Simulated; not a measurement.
# Bi2ClO4Eu, a composed functional: a self-consistent calculation at fixed positions

Program: an electronic-structure code (development build), plane waves with its own PAW datasets. The cell is a crystal's, with a point defect. It was generated, and needn't be a real material. It carries a charge of +1 e.

## Input

Lengths are in Å, energies in eV and positions fractional. Keys for the starting density, mixing and convergence are left out.

```yaml
crystal:
  lattice:
    - [3.854244, 0.073467, -0.038168]
    - [0.073467, 3.910368, -0.04]
    - [-0.087857, -0.092074, 8.942135]
  atoms:
    - { symbol: Bi, position: [0.474607, 0.440719, 0.72186] }
    - { symbol: Cl, position: [0.540048, 0.51846, 0.267892] }
    - { symbol: O, position: [0.488021, 0.03352, 0.841928] }
    - { symbol: O, position: [0.014436, 0.539837, 0.84483] }
    - { symbol: O, position: [0.534199, 0.010172, 0.17354] }
    - { symbol: O, position: [0.008925, 0.451475, 0.153736] }
    - { symbol: Bi, position: [0.980379, 0.994811, 0.483881] }
    - { symbol: Eu, position: [0.031454, 0.994172, 0.969047] }
kpoints:
  mp_grid: { grid: [5, 5, 2], shift: [0.0, 0.5, 0.5] }
magnetization:
  spin_polarized: false
scf:
  occupations: { method: fermi_dirac }
  lower_state_search: "off"
hamiltonian:
  pseudopotentials: { kind: paw }
  xc: { exchange: { slater: 0.86, rpbe: 0.14 }, correlation: pbesol }
total_charge: 1
basis:
  ecutwfc: 420
```

## Result

- Free energy: -35916.9228 eV per cell, -4489.6154 eV per atom (its zero depends on the PAW datasets)
- Energy extrapolated to zero smearing: -35916.5075 eV per cell
- Valence electrons: 77
- k-points at the start of the run: 25
- Spin: not polarised

Electrons near each atom are the smooth valence density's integral over a sphere (radii in Å: Bi 1.40, Cl 1.28, O 0.95, Eu 1.40). The spheres may overlap, only waves up to 11 Å⁻¹ are summed, and the values aren't ionic charges.

| Atom | Electrons |
|---|---|
| Bi 1 | 12.98 |
| Cl 2 | 5.88 |
| O 3 | 5.74 |
| O 4 | 5.67 |
| O 5 | 5.31 |
| O 6 | 5.32 |
| Bi 7 | 12.53 |
| Eu 8 | 14.88 |

Long-wave Fourier components of the smooth valence density, as the integral over the cell of the density times exp(-iG·r), in electrons:

| h k l | d, Å | Re | Im |
|---|---|---|---|
| 0 0 1 | 8.940 | 11.0 | 8.44 |
| 0 0 2 | 4.470 | -1.57 | 4.82 |
| 0 1 0 | 3.908 | 8.26 | -3.93 |
| 1 0 0 | 3.852 | 7.36 | -1.60 |
| 0 1 -1 | 3.607 | 1.16 | 3.43 |
| 1 0 -1 | 3.562 | -0.01 | 0.51 |
| 0 1 1 | 3.555 | 5.32 | -3.84 |
| 1 0 1 | 3.513 | 8.49 | -6.91 |
| 0 0 3 | 2.980 | -11.6 | 0.48 |
| 0 1 -2 | 2.971 | 27.9 | -3.89 |
| 1 0 -2 | 2.946 | 26.0 | -6.97 |
| 0 1 2 | 2.913 | 21.6 | 10.4 |
| 1 0 2 | 2.890 | 27.6 | 5.78 |
| 1 1 0 | 2.796 | 8.71 | 4.40 |

This state isn't known to be the ground state. Spin polarisation was switched off, and a magnetic state may lie much lower.
